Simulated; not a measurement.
# Cs2Ti2Cu2Se5S, r2SCAN: a self-consistent calculation at fixed positions

Program: an electronic-structure code (development build), plane waves with its own PAW datasets. The cell is a crystal's, with a point defect. It was generated, and needn't be a real material.

## Input

Lengths are in Å, energies in eV and positions fractional. Keys for the starting density, mixing and convergence are left out.

```yaml
crystal:
  lattice:
    - [3.941174, 0.010966, -0.012184]
    - [1.949701, -7.530347, -0.003575]
    - [0.031513, 0.003418, -10.180026]
  atoms:
    - { symbol: Cs, position: [0.74934, 0.516269, 0.748535] }
    - { symbol: Cs, position: [0.244725, 0.504322, 0.253866] }
    - { symbol: Ti, position: [0.033663, 0.996535, 0.011328] }
    - { symbol: Ti, position: [0.978616, 0.987933, 0.501239] }
    - { symbol: Cu, position: [0.467024, 0.075132, 0.748818] }
    - { symbol: Cu, position: [0.553997, 0.926868, 0.240043] }
    - { symbol: Se, position: [0.34673, 0.226929, 0.943042] }
    - { symbol: S, position: [0.58319, 0.761876, 0.461029] }
    - { symbol: Se, position: [0.629892, 0.779616, 0.062245] }
    - { symbol: Se, position: [0.314054, 0.216077, 0.537219] }
    - { symbol: Se, position: [0.119594, 0.857183, 0.744059] }
    - { symbol: Se, position: [0.944992, 0.106756, 0.247215] }
kpoints:
  mp_grid: { grid: [5, 3, 2], shift: [0.5, 0.5, 0.5] }
magnetization:
  spin_polarized: false
scf:
  occupations: { method: gaussian, width: 0.092 }
  lower_state_search: "off"
hamiltonian:
  pseudopotentials: { kind: paw }
  xc: r2scan
basis:
  ecutwfc: 500
```

## Result

- Free energy: -57952.0541 eV per cell, -4829.3378 eV per atom (its zero depends on the PAW datasets)
- Energy extrapolated to zero smearing: -57952.0541 eV per cell
- Valence electrons: 166
- k-points at the start of the run: 15
- Spin: not polarised

Electrons near each atom are the smooth valence density's integral over a sphere (radii in Å: Cs 1.40, Ti 1.40, Cu 1.40, Se 1.40, S 1.32). The spheres may overlap, only waves up to 11 Å⁻¹ are summed, and the values aren't ionic charges.

| Atom | Electrons |
|---|---|
| Cs 1 | 6.72 |
| Cs 2 | 6.72 |
| Ti 3 | 10.69 |
| Ti 4 | 10.57 |
| Cu 5 | 18.64 |
| Cu 6 | 18.92 |
| Se 7 | 15.15 |
| S 8 | 5.27 |
| Se 9 | 15.35 |
| Se 10 | 15.13 |
| Se 11 | 15.12 |
| Se 12 | 15.24 |

Long-wave Fourier components of the smooth valence density, as its integral over the cell times exp(-iG·r), in electrons:

| h k l | d, Å | Re | Im |
|---|---|---|---|
| 0 0 1 | 10.180 | 8.65 | 1.08 |
| 0 1 0 | 7.536 | 68.8 | -5.20 |
| 0 1 -1 | 6.059 | -7.91 | 10.7 |
| 0 1 1 | 6.055 | 12.0 | 5.36 |
| 0 0 2 | 5.090 | -17.6 | -10.0 |
| 0 1 -2 | 4.219 | -25.3 | -3.88 |
| 0 1 2 | 4.217 | -3.00 | -16.2 |
| 1 0 0 | 3.818 | -16.9 | -13.7 |
| 1 1 0 | 3.808 | -27.1 | -1.64 |
| 0 2 0 | 3.768 | 5.68 | -3.34 |
| 1 0 1 | 3.582 | 14.7 | 2.64 |
| 1 1 1 | 3.573 | -16.5 | -6.16 |
| 1 0 -1 | 3.568 | -30.1 | 9.40 |
| 1 1 -1 | 3.560 | 2.03 | -1.81 |

This state isn't known to be the ground state.
